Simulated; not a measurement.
# Sr4Cd2Sb4, r2SCAN: a self-consistent calculation at fixed positions

Program: an electronic-structure code (development build), plane waves with its own PAW datasets. The cell is a known structure type with other elements put in, then strained and with its atoms displaced. It was generated, and needn't be a real material.

## Input

Lengths are in Å, energies in eV and positions fractional. Keys for the starting density, mixing and convergence are left out.

```yaml
crystal:
  lattice:
    - [4.619856, -0.035661, 0.015972]
    - [2.377722, -8.857159, -0.025617]
    - [-0.027263, -0.03017, -7.857083]
  atoms:
    - { symbol: Sr, position: [0.329325, 0.396081, 0.424998] }
    - { symbol: Sr, position: [0.697386, 0.610539, 0.900239] }
    - { symbol: Sr, position: [0.50187, 0.067984, 0.758985] }
    - { symbol: Sr, position: [0.527774, 0.881305, 0.206232] }
    - { symbol: Cd, position: [0.106345, 0.796782, 0.59446] }
    - { symbol: Cd, position: [0.931311, 0.188397, 0.06912] }
    - { symbol: Sb, position: [0.076496, 0.866463, 0.945975] }
    - { symbol: Sb, position: [0.905186, 0.145854, 0.412217] }
    - { symbol: Sb, position: [0.340389, 0.358036, 0.980743] }
    - { symbol: Sb, position: [0.613516, 0.656094, 0.506487] }
kpoints:
  mp_grid: { grid: [4, 2, 3], shift: [0.0, 0.0, 0.0] }
magnetization:
  spin_polarized: false
scf:
  occupations: { method: gaussian, width: 0.0123 }
  lower_state_search: "off"
hamiltonian:
  pseudopotentials: { kind: paw }
  xc: r2scan
basis:
  ecutwfc: 500
```

## Result

- Free energy: -56761.2820 eV per cell, -5676.1282 eV per atom (its zero depends on the PAW datasets)
- Energy extrapolated to zero smearing: -56761.2820 eV per cell
- Valence electrons: 140
- k-points at the start of the run: 14
- Spin: not polarised

Electrons near each atom are the smooth valence density's integral over a sphere (radii in Å: Sr 1.40, Cd 1.40, Sb 1.40). The spheres may overlap, only waves up to 11 Å⁻¹ are summed, and the values aren't ionic charges.

| Atom | Electrons |
|---|---|
| Sr 1 | 8.04 |
| Sr 2 | 8.06 |
| Sr 3 | 8.05 |
| Sr 4 | 8.09 |
| Cd 5 | 18.87 |
| Cd 6 | 18.80 |
| Sb 7 | 13.38 |
| Sb 8 | 13.23 |
| Sb 9 | 13.26 |
| Sb 10 | 13.40 |

Long-wave Fourier components of the smooth valence density, as its integral over the cell times exp(-iG·r), in electrons:

| h k l | d, Å | Re | Im |
|---|---|---|---|
| 0 1 0 | 8.838 | 14.7 | 3.18 |
| 0 0 1 | 7.857 | 4.69 | 3.62 |
| 0 1 1 | 5.895 | -16.1 | -24.1 |
| 0 1 -1 | 5.850 | 26.0 | -20.8 |
| 1 1 0 | 4.486 | 27.4 | -2.37 |
| 1 0 0 | 4.452 | 14.2 | -2.68 |
| 0 2 0 | 4.419 | -28.7 | 0.08 |
| 0 0 2 | 3.928 | 45.1 | 0.14 |
| 1 1 -1 | 3.904 | 8.84 | 1.55 |
| 1 0 -1 | 3.888 | -3.35 | -0.98 |
| 1 1 1 | 3.888 | -17.0 | -1.50 |
| 0 2 1 | 3.865 | 0.49 | 15.5 |
| 1 0 1 | 3.859 | 14.5 | -4.50 |
| 0 2 -1 | 3.839 | 6.69 | 12.5 |

This state isn't known to be the ground state.
